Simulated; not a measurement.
# O4Rh2, a composed functional: a self-consistent calculation at fixed positions

Program: an electronic-structure code (development build), plane waves with its own PAW datasets. The cell is strained, with displaced atoms. It was generated, and needn't be a real material.

## Input

Lengths are in Å, energies in eV and positions fractional. Keys for the starting density, mixing and convergence are left out.

```yaml
crystal:
  lattice:
    - [4.37856, 0.000988, -0.007051]
    - [0.000988, 4.381977, -0.003863]
    - [-0.004854, -0.002659, 3.020985]
  atoms:
    - { symbol: O, position: [0.309935, 0.310345, 0.987797] }
    - { symbol: O, position: [0.203631, 0.806266, 0.50809] }
    - { symbol: O, position: [0.692779, 0.69418, 0.013939] }
    - { symbol: O, position: [0.814655, 0.196589, 0.492736] }
    - { symbol: Rh, position: [0.978549, 0.995475, 0.014715], spin: 1.0 }
    - { symbol: Rh, position: [0.484032, 0.504993, 0.509314], spin: 1.0 }
kpoints:
  mp_grid: { grid: [4, 4, 6], shift: [0, 0, 0] }
magnetization:
  spin_polarized: true
scf:
  occupations: { method: fermi_dirac, width: 0.1091 }
hamiltonian:
  pseudopotentials: { kind: paw }
  xc: { preset: r2scan0, exx: 0.085 }
basis:
  ecutwfc: 500
```

## Result

- Free energy: -15097.5294 eV per cell, -2516.2549 eV per atom (its zero depends on the PAW datasets)
- Energy extrapolated to zero smearing: -15097.5079 eV per cell
- Valence electrons: 58
- k-points at the start of the run: 52
- Spin: collinear
- Total spin moment of the cell: about 1.9 μB

Electrons near each atom are the smooth valence density's integral over a sphere (radii in Å: O 0.95, Rh 1.40). The spheres may overlap, only waves up to 11 Å⁻¹ are summed, and the values aren't ionic charges. The spin moments are the program's own, from other spheres that don't overlap.

| Atom | Electrons | Spin moment, μB |
|---|---|---|
| O 1 | 5.83 | 0.17 |
| O 2 | 5.85 | 0.19 |
| O 3 | 5.86 | 0.19 |
| O 4 | 5.84 | 0.17 |
| Rh 5 | 17.40 | 0.40 |
| Rh 6 | 17.54 | 0.42 |

Long-wave Fourier components of the smooth valence density, as its integral over the cell times exp(-iG·r), in electrons:

| h k l | d, Å | Re | Im |
|---|---|---|---|
| 0 1 0 | 4.382 | -0.19 | 0.80 |
| 1 0 0 | 4.378 | -0.24 | 0.27 |
| 1 1 0 | 3.098 | 23.5 | 2.05 |
| 1 -1 0 | 3.097 | 23.3 | 2.94 |
| 0 0 1 | 3.021 | -0.04 | -0.38 |
| 1 0 -1 | 2.490 | 11.0 | 3.55 |
| 0 1 -1 | 2.489 | 12.0 | 1.34 |
| 0 1 1 | 2.485 | 12.5 | -1.27 |
| 1 0 1 | 2.483 | 13.1 | 0.91 |
| 0 2 0 | 2.191 | 4.95 | 0.19 |
| 2 0 0 | 2.189 | 4.63 | 4.21 |
| 1 1 -1 | 2.167 | -11.4 | 1.48 |
| 1 -1 -1 | 2.163 | 11.5 | -0.12 |
| 1 -1 1 | 2.161 | 11.9 | -0.73 |

This state isn't known to be the ground state.
